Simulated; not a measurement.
# SmCl2, r2SCAN: a self-consistent calculation at fixed positions

Program: an electronic-structure code (development build), plane waves with its own PAW datasets. The cell is a known structure type with other elements put in, at an estimated volume. It was generated, and needn't be a real material.

## Input

Lengths are in Å, energies in eV and positions fractional. Keys for the starting density, mixing and convergence are left out.

```yaml
crystal:
  lattice:
    - [0.0, 4.711151, 0.0]
    - [4.711151, 0.0, 0.0]
    - [2.355576, 2.355576, -3.91364]
  atoms:
    - { symbol: Sm, position: [0.0, 0.0, 0.0] }
    - { symbol: Cl, position: [0.395, 0.395, 0.21] }
    - { symbol: Cl, position: [0.605, 0.605, 0.79] }
kpoints:
  mp_grid: { grid: [5, 5, 5], shift: [0.0, 0.0, 0.5] }
magnetization:
  spin_polarized: false
scf:
  occupations: { method: fermi_dirac }
  lower_state_search: standard
hamiltonian:
  pseudopotentials: { kind: paw }
  xc: r2scan
basis:
  ecutwfc: 500
```

## Result

- Free energy: -10415.9795 eV per cell, -3471.9932 eV per atom (its zero depends on the PAW datasets)
- Energy extrapolated to zero smearing: -10415.9298 eV per cell
- Valence electrons: 30
- k-points at the start of the run: 63 (the crystal's symmetry wasn't imposed)
- Spin: not polarised

Electrons near each atom are the smooth valence density's integral over a sphere (radii in Å: Sm 1.40, Cl 1.28). The spheres may overlap, only waves up to 11 Å⁻¹ are summed, and the values aren't ionic charges.

| Atom | Electrons |
|---|---|
| Sm 1 | 13.70 |
| Cl 2 | 7.08 |
| Cl 3 | 7.08 |

Long-wave Fourier components of the smooth valence density, as its integral over the cell times exp(-iG·r), in electrons:

| h k l | d, Å | Re | Im |
|---|---|---|---|
| 0 1 1 | 4.036 | 3.56 | 0.00 |
| 1 0 1 | 4.036 | 3.56 | 0.00 |
| 0 1 0 | 4.036 | 3.56 | 0.00 |
| 1 0 0 | 4.036 | 3.56 | 0.00 |
| 0 0 1 | 3.914 | 12.9 | 0.00 |
| 1 -1 0 | 3.331 | 17.4 | 0.00 |
| 1 1 1 | 3.331 | 17.4 | 0.00 |
| 1 1 2 | 2.537 | 8.62 | 0.00 |
| 1 -1 1 | 2.537 | 8.62 | 0.00 |
| 1 -1 -1 | 2.537 | 8.62 | 0.00 |
| 1 1 0 | 2.537 | 8.62 | 0.00 |
| 0 2 1 | 2.356 | 11.3 | 0.00 |
| 2 0 1 | 2.356 | 11.3 | 0.00 |
| 0 1 2 | 2.282 | 8.22 | 0.00 |

This state isn't known to be the ground state.
